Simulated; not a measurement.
# P2Sr2Cu2, PBE0: a self-consistent calculation at fixed positions

Program: an electronic-structure code (development build), plane waves with its own PAW datasets. The cell is a known structure type with other elements put in, at an estimated volume. It was generated, and needn't be a real material.

## Input

Lengths are in Å, energies in eV and positions fractional. Keys for the starting density, mixing and convergence are left out.

```yaml
crystal:
  lattice:
    - [4.20122268, 0.0, 0.0]
    - [-2.10061134, 3.63836982, 0.0]
    - [0.0, 0.0, 7.84215618]
  atoms:
    - { symbol: P, position: [0.3333, 0.6667, 0.25] }
    - { symbol: P, position: [0.6666, 0.3333, 0.75] }
    - { symbol: Sr, position: [0.0, 0.0, 0.0] }
    - { symbol: Sr, position: [0.0, 0.0, 0.5] }
    - { symbol: Cu, position: [0.3333, 0.6667, 0.75] }
    - { symbol: Cu, position: [0.6666, 0.3333, 0.25] }
kpoints:
  mp_grid: { grid: [3, 3, 2], shift: [0, 0, 0] }
magnetization:
  spin_polarized: false
scf:
  occupations: { method: fermi_dirac, width: 0.0846 }
hamiltonian:
  pseudopotentials: { kind: paw }
  xc: pbe0
basis:
  ecutwfc: 420
```

## Result

The hybrid ran on the mesh above. Its free energy and density were then corrected to a 5×5×3 mesh, by adding the change that a PBE run showed between the two meshes.

- Free energy: -21859.7752 eV per cell, -3643.2959 eV per atom (its zero depends on the PAW datasets)
- Valence electrons: 68
- k-points at the start of the run: 8
- Spin: not polarised

Electrons near each atom are the smooth valence density's integral over a sphere (radii in Å: P 1.39, Sr 1.40, Cu 1.40). The spheres may overlap, only waves up to 11 Å⁻¹ are summed, and the values aren't ionic charges.

| Atom | Electrons |
|---|---|
| P 1 | 4.64 |
| P 2 | 4.64 |
| Sr 3 | 8.11 |
| Sr 4 | 8.11 |
| Cu 5 | 18.67 |
| Cu 6 | 18.67 |

Long-wave Fourier components of the smooth valence density, as its integral over the cell times exp(-iG·r), in electrons:

| h k l | d, Å | Re | Im |
|---|---|---|---|
| 0 0 2 | 3.921 | -25.9 | 0.00 |
| 0 1 0 | 3.638 | -7.05 | 0.00 |
| 1 0 0 | 3.638 | -7.06 | -0.01 |
| 1 -1 0 | 3.638 | -7.06 | -0.01 |
| 0 1 1 | 3.300 | -22.5 | 0.00 |
| 0 1 -1 | 3.300 | 22.5 | 0.00 |
| 1 0 1 | 3.300 | 22.5 | 0.01 |
| 1 0 -1 | 3.300 | -22.5 | -0.01 |
| 1 -1 1 | 3.300 | -22.5 | -0.01 |
| 1 -1 -1 | 3.300 | 22.5 | 0.01 |
| 0 1 2 | 2.667 | 23.1 | 0.00 |
| 0 1 -2 | 2.667 | 23.1 | 0.00 |
| 1 0 2 | 2.667 | 23.1 | 0.00 |
| 1 0 -2 | 2.667 | 23.1 | 0.00 |

This state isn't known to be the ground state.
